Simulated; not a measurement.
# Ca4Cu2O6, PBE +U: a self-consistent calculation at fixed positions

Program: an electronic-structure code (development build), plane waves with its own PAW datasets. The cell matches entry 2002257 of the Crystallography Open Database, at 1.020 times its volume per atom.

## Input

Lengths are in Å, energies in eV and positions fractional. Keys for the starting density, mixing and convergence are left out.

```yaml
crystal:
  lattice:
    - [-6.1597558, 1.90192966, 1.64021931]
    - [12.31951159, -3.80385933, 3.28043862]
    - [6.1597558, 1.90192966, -1.64021931]
  atoms:
    - { symbol: Ca, position: [0.5, 0.325, 0.15] }
    - { symbol: Ca, position: [0.5, 0.825, 0.15] }
    - { symbol: Ca, position: [0.5, 0.175, 0.85] }
    - { symbol: Ca, position: [0.5, 0.675, 0.85] }
    - { symbol: Cu, position: [0.5, 0.0, 0.5] }
    - { symbol: Cu, position: [0.5, 0.5, 0.5] }
    - { symbol: O, position: [0.5, 0.42, 0.34] }
    - { symbol: O, position: [0.5, 0.92, 0.34] }
    - { symbol: O, position: [0.5, 0.08, 0.66] }
    - { symbol: O, position: [0.5, 0.58, 0.66] }
    - { symbol: O, position: [0.0, 0.0, 0.0] }
    - { symbol: O, position: [0.0, 0.5, 0.0] }
kpoints:
  mp_grid: { grid: [7, 3, 5], shift: [0.5, 0.0, 0.5] }
magnetization:
  spin_polarized: true
scf:
  occupations: { method: gaussian, width: 0.2552 }
hamiltonian:
  pseudopotentials: { kind: paw }
  xc: pbe
  hubbard:
    projectors: all-electron-ortho-atomic
    sites: [{ species: Cu, l: d, u_eff: 2.02 }]
basis:
  ecutwfc: 420
```

## Result

- Free energy: -23932.6631 eV per cell, -1994.3886 eV per atom (its zero depends on the PAW datasets)
- Energy extrapolated to zero smearing: -23932.6381 eV per cell
- Valence electrons: 114
- k-points at the start of the run: 53
- Spin: collinear, with every site's spin moment under 0.01 μB

Electrons near each atom are the smooth valence density's integral over a sphere (radii in Å: Ca 1.40, Cu 1.40, O 0.95). The spheres may overlap, only waves up to 11 Å⁻¹ are summed, and the values aren't ionic charges.

| Atom | Electrons |
|---|---|
| Ca 1 | 8.58 |
| Ca 2 | 8.58 |
| Ca 3 | 8.58 |
| Ca 4 | 8.58 |
| Cu 5 | 19.30 |
| Cu 6 | 19.30 |
| O 7 | 5.65 |
| O 8 | 5.65 |
| O 9 | 5.65 |
| O 10 | 5.65 |
| O 11 | 5.70 |
| O 12 | 5.70 |

Long-wave Fourier components of the smooth valence density, as its integral over the cell times exp(-iG·r), in electrons:

| h k l | d, Å | Re | Im |
|---|---|---|---|
| 1 -2 -1 | 6.160 | 26.4 | 0.00 |
| 1 -2 0 | 3.635 | -16.6 | 0.00 |
| 0 0 1 | 3.635 | -16.6 | 0.00 |
| 1 0 -1 | 3.170 | 35.1 | 0.00 |
| 0 2 0 | 3.170 | 35.1 | 0.00 |
| 2 -4 -2 | 3.080 | 7.90 | 0.00 |
| 2 -4 -1 | 2.791 | -22.4 | 0.00 |
| 1 -2 -2 | 2.791 | -22.4 | 0.00 |
| 2 -2 -2 | 2.563 | 37.4 | 0.00 |
| 1 -4 -1 | 2.563 | 37.4 | 0.00 |
| 1 0 0 | 2.484 | -53.0 | 0.00 |
| 0 2 -1 | 2.484 | -53.0 | 0.00 |
| 2 -2 -1 | 2.304 | -6.37 | 0.00 |
| 1 0 -2 | 2.304 | -6.37 | 0.00 |

This state isn't known to be the ground state.
